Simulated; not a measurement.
# La4Sn2Zn10, PBE: a self-consistent calculation at fixed positions

Program: an electronic-structure code (development build), plane waves with its own PAW datasets. The cell is disordered. It was generated, and needn't be a real material.

## Input

Lengths are in Å, energies in eV and positions fractional. Keys for the starting density, mixing and convergence are left out.

```yaml
crystal:
  lattice:
    - [7.093537, -1.132614, 0.584033]
    - [4.451813, 6.01627, 0.577331]
    - [0.760609, 0.106701, 8.036695]
  atoms:
    - { symbol: La, position: [0.392495, 0.289406, 0.868384] }
    - { symbol: La, position: [0.665835, 0.909697, 0.581146] }
    - { symbol: La, position: [0.123963, 0.682986, 0.284123] }
    - { symbol: La, position: [0.826972, 0.216456, 0.223836] }
    - { symbol: Sn, position: [0.767564, 0.401099, 0.843561] }
    - { symbol: Sn, position: [0.936568, 0.554317, 0.023768] }
    - { symbol: Zn, position: [0.308626, 0.016146, 0.178028] }
    - { symbol: Zn, position: [0.629659, 0.416257, 0.55781] }
    - { symbol: Zn, position: [0.116231, 0.672247, 0.666204] }
    - { symbol: Zn, position: [0.518574, 0.67031, 0.063398] }
    - { symbol: Zn, position: [0.393959, 0.232638, 0.333064] }
    - { symbol: Zn, position: [0.387907, 0.726664, 0.780857] }
    - { symbol: Zn, position: [0.940983, 0.00327, 0.842731] }
    - { symbol: Zn, position: [0.690851, 0.929355, 0.073228] }
    - { symbol: Zn, position: [0.183366, 0.027058, 0.579133] }
    - { symbol: Zn, position: [0.695396, 0.645377, 0.315845] }
kpoints:
  mp_grid: { grid: [3, 3, 3], shift: [0.0, 0.5, 0.5] }
magnetization:
  spin_polarized: false
scf:
  occupations: { method: fermi_dirac }
  lower_state_search: "off"
hamiltonian:
  pseudopotentials: { kind: paw }
  xc: pbe
basis:
  ecutwfc: 420
```

## Result

- Free energy: -70238.8823 eV per cell, -4389.9301 eV per atom (its zero depends on the PAW datasets)
- Energy extrapolated to zero smearing: -70238.7040 eV per cell
- Valence electrons: 192
- k-points at the start of the run: 14
- Spin: not polarised

Electrons near each atom are the smooth valence density's integral over a sphere (radii in Å: La 1.40, Sn 1.40, Zn 1.40). The spheres may overlap, only waves up to 11 Å⁻¹ are summed, and the values aren't ionic charges.

| Atom | Electrons |
|---|---|
| La 1 | 8.28 |
| La 2 | 8.26 |
| La 3 | 8.25 |
| La 4 | 8.30 |
| Sn 5 | 12.47 |
| Sn 6 | 12.53 |
| Zn 7 | 11.28 |
| Zn 8 | 11.20 |
| Zn 9 | 11.23 |
| Zn 10 | 11.47 |
| Zn 11 | 11.15 |
| Zn 12 | 11.33 |
| Zn 13 | 11.23 |
| Zn 14 | 11.41 |
| Zn 15 | 11.08 |
| Zn 16 | 11.39 |

Long-wave Fourier components of the smooth valence density, as its integral over the cell times exp(-iG·r), in electrons:

| h k l | d, Å | Re | Im |
|---|---|---|---|
| 0 0 1 | 7.933 | 14.9 | 1.79 |
| 0 1 0 | 6.632 | -2.51 | 16.7 |
| 1 0 0 | 6.338 | -12.5 | 12.7 |
| 1 1 0 | 6.180 | 5.81 | -14.4 |
| 1 1 1 | 5.380 | -12.5 | 25.8 |
| 0 1 1 | 5.281 | -7.11 | 1.51 |
| 1 0 1 | 5.269 | 7.44 | 25.1 |
| 0 1 -1 | 4.915 | -0.17 | 11.7 |
| 1 0 -1 | 4.686 | -0.35 | 3.00 |
| 1 1 -1 | 4.490 | -5.57 | -36.8 |
| 0 0 2 | 3.966 | -12.2 | -9.49 |
| 1 -1 0 | 3.805 | 1.32 | -21.7 |
| 1 2 0 | 3.703 | -1.56 | 3.35 |
| 1 1 2 | 3.659 | -22.8 | 4.21 |

This state isn't known to be the ground state.
